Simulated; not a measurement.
# CrTi2S4, r2SCAN: a self-consistent calculation at fixed positions

Program: an electronic-structure code (development build), plane waves with its own PAW datasets. The cell is a known structure type with other elements put in, at an estimated volume. It was generated, and needn't be a real material.

## Input

Lengths are in Å, energies in eV and positions fractional. Keys for the starting density, mixing and convergence are left out.

```yaml
crystal:
  lattice:
    - [0.0, 3.5205868, 0.0]
    - [6.11470398, 0.0, 0.0]
    - [-2.9522803, 1.76029391, -5.73285336]
  atoms:
    - { symbol: Cr, position: [0.5, 0.5, 0.0] }
    - { symbol: Ti, position: [0.242, 0.7673, 0.516] }
    - { symbol: Ti, position: [0.758, 0.2327, 0.484] }
    - { symbol: S, position: [0.87, 0.478, 0.26] }
    - { symbol: S, position: [0.13, 0.522, 0.74] }
    - { symbol: S, position: [0.381, 0.942, 0.238] }
    - { symbol: S, position: [0.619, 0.058, 0.762] }
kpoints:
  mp_grid: { grid: [5, 4, 3], shift: [0.5, 0.0, 0.0] }
magnetization:
  spin_polarized: true
scf:
  occupations: { method: cold, width: 0.0197 }
hamiltonian:
  pseudopotentials: { kind: paw }
  xc: r2scan
basis:
  ecutwfc: 500
```

## Result

- Free energy: -12024.6658 eV per cell, -1717.8094 eV per atom (its zero depends on the PAW datasets)
- Energy extrapolated to zero smearing: -12024.6659 eV per cell
- Valence electrons: 62
- k-points at the start of the run: 31
- Spin: collinear
- Total spin moment of the cell: about 3.4 μB

Electrons near each atom are the smooth valence density's integral over a sphere (radii in Å: Cr 1.40, Ti 1.40, S 1.32). The spheres may overlap, only waves up to 11 Å⁻¹ are summed, and the values aren't ionic charges. The spin moments are the program's own, from other spheres that don't overlap.

| Atom | Electrons | Spin moment, μB |
|---|---|---|
| Cr 1 | 13.34 | 3.05 |
| Ti 2 | 10.92 | 0.01 |
| Ti 3 | 10.92 | 0.01 |
| S 4 | 5.53 | -0.03 |
| S 5 | 5.53 | -0.03 |
| S 6 | 5.47 | -0.02 |
| S 7 | 5.47 | -0.02 |

Long-wave Fourier components of the smooth valence density, as its integral over the cell times exp(-iG·r), in electrons:

| h k l | d, Å | Re | Im |
|---|---|---|---|
| 0 0 1 | 5.733 | -7.74 | 0.00 |
| 0 1 0 | 5.436 | -10.3 | 0.00 |
| 0 1 -1 | 5.354 | -13.0 | 0.00 |
| 1 0 0 | 3.365 | -9.52 | 0.00 |
| 1 0 1 | 3.365 | -9.53 | 0.00 |
| 0 1 1 | 3.268 | -10.9 | 0.00 |
| 0 1 -2 | 3.214 | -11.1 | 0.00 |
| 0 2 -1 | 3.057 | 18.9 | 0.00 |
| 1 1 0 | 3.051 | 18.6 | 0.00 |
| 1 -1 1 | 3.051 | 18.6 | 0.00 |
| 0 0 2 | 2.866 | 13.0 | 0.00 |
| 0 2 0 | 2.718 | 3.25 | 0.00 |
| 1 1 1 | 2.704 | -11.7 | 0.00 |
| 1 -1 0 | 2.704 | -11.7 | 0.00 |

This state isn't known to be the ground state.
